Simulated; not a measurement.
# Ga4F12, a composed functional: a self-consistent calculation at fixed positions

Program: an electronic-structure code (development build), plane waves with its own PAW datasets. The cell is a slab in vacuum. It was generated, and needn't be a real material.

## Input

Lengths are in Å, energies in eV and positions fractional. Keys for the starting density, mixing and convergence are left out.

```yaml
crystal:
  lattice:
    - [5.042899, 0.0, 0.0]
    - [2.701423, 4.450896, 0.0]
    - [0.0, 0.0, 24.41723341]
  atoms:
    - { symbol: Ga, position: [0.363518, 0.266199, 0.48786775] }
    - { symbol: Ga, position: [0.751324, 0.526349, 0.65188521] }
    - { symbol: Ga, position: [0.666042, 0.614494, 0.40335143] }
    - { symbol: Ga, position: [0.061835, 0.891955, 0.57259779] }
    - { symbol: F, position: [0.098185, 0.375763, 0.43139963] }
    - { symbol: F, position: [0.473846, 0.691241, 0.59795702] }
    - { symbol: F, position: [0.711561, 0.286274, 0.35993916] }
    - { symbol: F, position: [0.115767, 0.568729, 0.52280047] }
    - { symbol: F, position: [0.560151, 0.452488, 0.46919734] }
    - { symbol: F, position: [0.943353, 0.772568, 0.6296751] }
    - { symbol: F, position: [0.258082, 0.834978, 0.38059108] }
    - { symbol: F, position: [0.620931, 0.11552, 0.55178128] }
    - { symbol: F, position: [0.632546, 0.944503, 0.44977199] }
    - { symbol: F, position: [0.01807, 0.1862, 0.60993615] }
    - { symbol: F, position: [0.777637, 0.771661, 0.34811479] }
    - { symbol: F, position: [0.15913, 0.061623, 0.51284461] }
kpoints:
  mp_grid: { grid: [4, 4, 1], shift: [0.0, 0.5, 0.0] }
magnetization:
  spin_polarized: false
scf:
  occupations: { method: gaussian, width: 0.0852 }
  lower_state_search: "off"
hamiltonian:
  pseudopotentials: { kind: paw }
  xc:
    exchange: { pbe: { weight: 1.0, kappa: 0.79, mu: 0.1105 } }
    correlation: { pbe: { weight: 1.0, beta: 0.0552 } }
efield:
  axis: 3
  dipole_correction: true
basis:
  ecutwfc: 420
```

## Result

- Free energy: -24513.5265 eV per cell, -1532.0954 eV per atom (its zero depends on the PAW datasets)
- Energy extrapolated to zero smearing: -24513.4865 eV per cell
- Valence electrons: 136
- k-points at the start of the run: 8
- Spin: not polarised

Electrons near each atom are the smooth valence density's integral over a sphere (radii in Å: Ga 1.40, F 0.96). The spheres may overlap, only waves up to 11 Å⁻¹ are summed, and the values aren't ionic charges.

| Atom | Electrons |
|---|---|
| Ga 1 | 14.79 |
| Ga 2 | 12.46 |
| Ga 3 | 13.06 |
| Ga 4 | 13.97 |
| F 5 | 6.76 |
| F 6 | 6.78 |
| F 7 | 6.48 |
| F 8 | 6.86 |
| F 9 | 6.78 |
| F 10 | 6.77 |
| F 11 | 6.53 |
| F 12 | 6.74 |
| F 13 | 6.77 |
| F 14 | 6.84 |
| F 15 | 6.54 |
| F 16 | 6.74 |

Long-wave Fourier components of the smooth valence density, as its integral over the cell times exp(-iG·r), in electrons:

| h k l | d, Å | Re | Im |
|---|---|---|---|
| 0 0 1 | 24.417 | -112 | 2.83 |
| 0 0 2 | 12.209 | 55.8 | -3.38 |
| 0 0 3 | 8.139 | -0.71 | 1.54 |
| 0 0 4 | 6.104 | -25.7 | 0.93 |
| 0 0 5 | 4.883 | 19.6 | -2.37 |
| 1 1 0 | 4.463 | 0.78 | -9.49 |
| 0 1 0 | 4.451 | -7.18 | 8.47 |
| 1 1 1 | 4.390 | 1.78 | 9.22 |
| 1 1 -1 | 4.390 | -1.65 | -2.33 |
| 0 1 1 | 4.379 | 1.52 | -1.70 |
| 0 1 -1 | 4.379 | 5.06 | -3.94 |
| 1 0 0 | 4.311 | 1.43 | 12.2 |
| 1 0 1 | 4.245 | 3.04 | 9.56 |
| 1 0 -1 | 4.245 | -1.90 | -15.7 |

This state isn't known to be the ground state.
